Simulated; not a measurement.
# Na2S4Sb2, PBE with spin-orbit coupling: a self-consistent calculation at fixed positions

Program: an electronic-structure code (development build), plane waves with its own PAW datasets. The cell is strained, with displaced atoms. It was generated, and needn't be a real material.

## Input

Lengths are in Å, energies in eV and positions fractional. Keys for the starting density, mixing and convergence are left out.

```yaml
crystal:
  lattice:
    - [5.875125, 0.096359, 0.109486]
    - [0.089132, 5.7738, 0.046723]
    - [-2.681306, -2.701459, 5.518626]
  atoms:
    - { symbol: Na, position: [0.41455, 0.633491, 0.773803] }
    - { symbol: Na, position: [0.631538, 0.303619, 0.216977] }
    - { symbol: S, position: [0.300341, 0.144145, 0.723641] }
    - { symbol: S, position: [0.660007, 0.866844, 0.243421] }
    - { symbol: Sb, position: [0.08329, 0.911136, 0.273385] }
    - { symbol: Sb, position: [0.922576, 0.107145, 0.758013] }
    - { symbol: S, position: [0.128149, 0.306323, 0.212557] }
    - { symbol: S, position: [0.856144, 0.698172, 0.784304] }
kpoints:
  mp_grid: { grid: [4, 4, 3], shift: [0.0, 0.5, 0.5] }
magnetization:
  noncollinear: true
  spin_orbit: true
scf:
  occupations: { method: fermi_dirac, width: 0.0184 }
hamiltonian:
  pseudopotentials: { kind: paw_fr }
  xc: pbe
basis:
  ecutwfc: 420
```

## Result

- Free energy: -19559.5075 eV per cell, -2444.9384 eV per atom (its zero depends on the PAW datasets)
- Energy extrapolated to zero smearing: -19559.5075 eV per cell
- Valence electrons: 72
- k-points at the start of the run: 24
- Spin: spinor wavefunctions, with every site's spin moment under 0.01 μB

Electrons near each atom are the smooth valence density's integral over a sphere (radii in Å: Na 1.40, S 1.32, Sb 1.40). The spheres may overlap, only waves up to 11 Å⁻¹ are summed, and the values aren't ionic charges.

| Atom | Electrons |
|---|---|
| Na 1 | 8.32 |
| Na 2 | 8.29 |
| S 3 | 5.46 |
| S 4 | 5.36 |
| Sb 5 | 13.07 |
| Sb 6 | 13.11 |
| S 7 | 5.35 |
| S 8 | 5.33 |

Long-wave Fourier components of the smooth valence density, as the integral over the cell of the density times exp(-iG·r), in electrons:

| h k l | d, Å | Re | Im |
|---|---|---|---|
| 0 0 1 | 5.588 | 3.20 | 0.14 |
| 1 0 0 | 5.348 | 11.4 | 1.29 |
| 0 1 0 | 5.228 | 14.7 | -2.77 |
| 1 0 -1 | 5.043 | -1.03 | 2.99 |
| 0 1 -1 | 5.026 | -2.60 | 2.26 |
| 1 1 -1 | 4.169 | -6.46 | -0.07 |
| 1 -1 0 | 4.052 | 14.3 | 1.90 |
| 1 1 0 | 3.488 | 20.1 | -1.57 |
| 1 -1 1 | 3.305 | -19.4 | 7.15 |
| 1 -1 -1 | 3.257 | 18.5 | -3.03 |
| 1 0 1 | 3.251 | -1.33 | 1.44 |
| 1 1 -2 | 3.212 | -19.9 | -2.75 |
| 0 1 1 | 3.200 | -4.16 | -4.10 |
| 0 1 -2 | 3.062 | -2.02 | 0.21 |

This state isn't known to be the ground state.
